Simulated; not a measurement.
# Ba2Br2F2, a composed functional: a self-consistent calculation at fixed positions

Program: an electronic-structure code (development build), plane waves with its own PAW datasets. The cell is strained, with displaced atoms. It was generated, and needn't be a real material.

## Input

Lengths are in Å, energies in eV and positions fractional. Keys for the starting density, mixing and convergence are left out.

```yaml
crystal:
  lattice:
    - [4.435432, -0.03767, 0.048382]
    - [-0.03767, 4.379717, 0.025802]
    - [0.079861, 0.042589, 7.197517]
  atoms:
    - { symbol: Ba, position: [0.244541, 0.237724, 0.210787] }
    - { symbol: Ba, position: [0.732352, 0.742808, 0.797348] }
    - { symbol: Br, position: [0.252446, 0.228033, 0.64851] }
    - { symbol: Br, position: [0.757935, 0.771772, 0.34732] }
    - { symbol: F, position: [0.762661, 0.251057, 0.989954] }
    - { symbol: F, position: [0.260241, 0.749079, 0.00715] }
kpoints:
  mp_grid: { grid: [4, 4, 3], shift: [0.5, 0.5, 0.0] }
magnetization:
  spin_polarized: false
scf:
  occupations: { method: gaussian, width: 0.0627 }
  lower_state_search: "off"
hamiltonian:
  pseudopotentials: { kind: paw }
  xc: { exchange: r2scan, correlation: pbe }
basis:
  ecutwfc: 500
```

## Result

- Free energy: -19146.8825 eV per cell, -3191.1471 eV per atom (its zero depends on the PAW datasets)
- Energy extrapolated to zero smearing: -19146.8825 eV per cell
- Valence electrons: 48
- k-points at the start of the run: 24
- Spin: not polarised

Electrons near each atom are the smooth valence density's integral over a sphere (radii in Å: Ba 1.40, Br 1.40, F 0.96). The spheres may overlap, only waves up to 11 Å⁻¹ are summed, and the values aren't ionic charges.

| Atom | Electrons |
|---|---|
| Ba 1 | 7.37 |
| Ba 2 | 7.37 |
| Br 3 | 6.22 |
| Br 4 | 6.22 |
| F 5 | 6.76 |
| F 6 | 6.76 |

Long-wave Fourier components of the smooth valence density, as its integral over the cell times exp(-iG·r), in electrons:

| h k l | d, Å | Re | Im |
|---|---|---|---|
| 0 0 1 | 7.196 | 10.8 | -0.07 |
| 1 0 0 | 4.434 | -0.18 | -0.04 |
| 0 1 0 | 4.379 | 1.41 | 0.01 |
| 1 0 1 | 3.813 | -3.47 | -0.54 |
| 0 1 1 | 3.761 | -2.77 | -0.24 |
| 1 0 -1 | 3.738 | 3.19 | 1.15 |
| 0 1 -1 | 3.721 | 1.31 | 0.90 |
| 0 0 2 | 3.598 | 1.77 | 0.55 |
| 1 -1 0 | 3.143 | 2.39 | 0.69 |
| 1 1 0 | 3.089 | -2.00 | -1.58 |
| 1 -1 1 | 2.888 | -12.1 | 0.72 |
| 1 -1 -1 | 2.873 | -12.5 | 1.13 |
| 1 1 1 | 2.864 | 13.1 | -0.94 |
| 1 0 2 | 2.825 | -8.96 | 0.03 |

This state isn't known to be the ground state.
